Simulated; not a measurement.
# Sc3SnSi, PBE0: a self-consistent calculation at fixed positions

Program: an electronic-structure code (development build), plane waves with its own PAW datasets. The cell is a known structure type with other elements put in, at an estimated volume. It was generated, and needn't be a real material.

## Input

Lengths are in Å, energies in eV and positions fractional. Keys for the starting density, mixing and convergence are left out.

```yaml
crystal:
  lattice:
    - [4.66482, 0.0, 0.0]
    - [0.0, 4.66482, 0.0]
    - [0.0, 0.0, 4.66482]
  atoms:
    - { symbol: Sc, position: [0.0, 0.5, 0.5] }
    - { symbol: Sc, position: [0.5, 0.0, 0.5] }
    - { symbol: Sc, position: [0.5, 0.5, 0.0] }
    - { symbol: Sn, position: [0.0, 0.0, 0.0] }
    - { symbol: Si, position: [0.5, 0.5, 0.5] }
kpoints:
  mp_grid: { grid: [2, 2, 2], shift: [0, 0, 0] }
magnetization:
  spin_polarized: false
scf:
  occupations: { method: fermi_dirac }
hamiltonian:
  pseudopotentials: { kind: paw }
  xc: pbe0
basis:
  ecutwfc: 420
```

## Result

The hybrid ran on the mesh above. Its free energy and density were then corrected to a 4×4×4 mesh, by adding the change that a PBE run showed between the two meshes.

- Free energy: -13074.0018 eV per cell, -2614.8004 eV per atom (its zero depends on the PAW datasets)
- Valence electrons: 51
- k-points at the start of the run: 4
- Spin: not polarised

Electrons near each atom are the smooth valence density's integral over a sphere (radii in Å: Sc 1.40, Sn 1.40, Si 1.40). The spheres may overlap, only waves up to 11 Å⁻¹ are summed, and the values aren't ionic charges.

| Atom | Electrons |
|---|---|
| Sc 1 | 9.79 |
| Sc 2 | 9.79 |
| Sc 3 | 9.79 |
| Sn 4 | 12.27 |
| Si 5 | 4.42 |

Long-wave Fourier components of the smooth valence density, as its integral over the cell times exp(-iG·r), in electrons:

| h k l | d, Å | Re | Im |
|---|---|---|---|
| 0 0 1 | 4.665 | -0.14 | 0.00 |
| 0 1 0 | 4.665 | -0.14 | 0.00 |
| 1 0 0 | 4.665 | -0.14 | 0.00 |
| 0 1 1 | 3.299 | 3.69 | 0.00 |
| 0 1 -1 | 3.299 | 3.69 | 0.00 |
| 1 0 1 | 3.299 | 3.69 | 0.00 |
| 1 0 -1 | 3.299 | 3.69 | 0.00 |
| 1 1 0 | 3.299 | 3.69 | 0.00 |
| 1 -1 0 | 3.299 | 3.69 | 0.00 |
| 1 1 1 | 2.693 | 23.7 | 0.00 |
| 1 1 -1 | 2.693 | 23.7 | 0.00 |
| 1 -1 1 | 2.693 | 23.7 | 0.00 |
| 1 -1 -1 | 2.693 | 23.7 | 0.00 |
| 0 0 2 | 2.332 | 21.3 | 0.00 |

This state isn't known to be the ground state.
